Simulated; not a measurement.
# Mg2In4S8, a composed functional: a self-consistent calculation at fixed positions

Program: an electronic-structure code (development build), plane waves with its own PAW datasets. The cell is a crystal's, with a point defect. It was generated, and needn't be a real material.

## Input

Lengths are in Å, energies in eV and positions fractional. Keys for the starting density, mixing and convergence are left out.

```yaml
crystal:
  lattice:
    - [0.022992, 5.533861, 5.485851]
    - [5.536356, 0.057253, 5.45159]
    - [5.53879, 5.502034, 0.054819]
  atoms:
    - { symbol: Mg, position: [0.992319, 0.992372, 0.987771] }
    - { symbol: In, position: [0.198081, 0.280572, 0.298164] }
    - { symbol: In, position: [0.622262, 0.612346, 0.639445] }
    - { symbol: Mg, position: [0.138305, 0.594753, 0.654704] }
    - { symbol: In, position: [0.642615, 0.612288, 0.174324] }
    - { symbol: In, position: [0.604947, 0.175978, 0.650531] }
    - { symbol: S, position: [0.393719, 0.393506, 0.313115] }
    - { symbol: S, position: [0.368339, 0.899157, 0.853454] }
    - { symbol: S, position: [0.393721, 0.379467, 0.846975] }
    - { symbol: S, position: [0.870335, 0.389967, 0.868189] }
    - { symbol: S, position: [0.829261, 0.437958, 0.400196] }
    - { symbol: S, position: [0.911001, 0.888563, 0.831534] }
    - { symbol: S, position: [0.399033, 0.805875, 0.359809] }
    - { symbol: S, position: [0.862966, 0.884979, 0.395791] }
kpoints:
  mp_grid: { grid: [3, 3, 3], shift: [0.0, 0.5, 0.5] }
magnetization:
  spin_polarized: false
scf:
  occupations: { method: fermi_dirac }
  lower_state_search: "off"
hamiltonian:
  pseudopotentials: { kind: paw }
  xc: { exchange: r2scan, correlation: pbesol }
basis:
  ecutwfc: 500
```

## Result

- Free energy: -33617.2197 eV per cell, -2401.2300 eV per atom (its zero depends on the PAW datasets)
- Energy extrapolated to zero smearing: -33617.2084 eV per cell
- Valence electrons: 120
- k-points at the start of the run: 14
- Spin: not polarised

Electrons near each atom are the smooth valence density's integral over a sphere (radii in Å: Mg 1.40, In 1.40, S 1.32). The spheres may overlap, only waves up to 11 Å⁻¹ are summed, and the values aren't ionic charges.

| Atom | Electrons |
|---|---|
| Mg 1 | 9.20 |
| In 2 | 11.47 |
| In 3 | 11.43 |
| Mg 4 | 8.84 |
| In 5 | 11.64 |
| In 6 | 11.40 |
| S 7 | 5.49 |
| S 8 | 5.29 |
| S 9 | 5.58 |
| S 10 | 5.34 |
| S 11 | 5.72 |
| S 12 | 5.41 |
| S 13 | 5.55 |
| S 14 | 5.24 |

Long-wave Fourier components of the smooth valence density, as its integral over the cell times exp(-iG·r), in electrons:

| h k l | d, Å | Re | Im |
|---|---|---|---|
| 1 1 1 | 6.386 | -7.98 | 4.30 |
| 1 0 0 | 6.351 | -7.47 | 8.03 |
| 0 0 1 | 6.301 | -9.26 | 6.96 |
| 0 1 0 | 6.297 | -14.8 | 1.92 |
| 0 1 1 | 5.526 | 8.85 | 6.26 |
| 1 0 1 | 5.489 | 3.40 | -2.30 |
| 1 1 0 | 5.441 | 3.20 | -2.72 |
| 1 1 2 | 3.903 | 14.7 | -4.30 |
| 2 1 1 | 3.896 | 16.5 | -1.05 |
| 1 -1 0 | 3.885 | 19.2 | -1.40 |
| 1 2 1 | 3.884 | 16.7 | -3.57 |
| 1 0 -1 | 3.870 | 15.6 | 0.39 |
| 0 1 -1 | 3.833 | 14.9 | -2.12 |
| 1 2 2 | 3.338 | -1.34 | -15.4 |

This state isn't known to be the ground state.
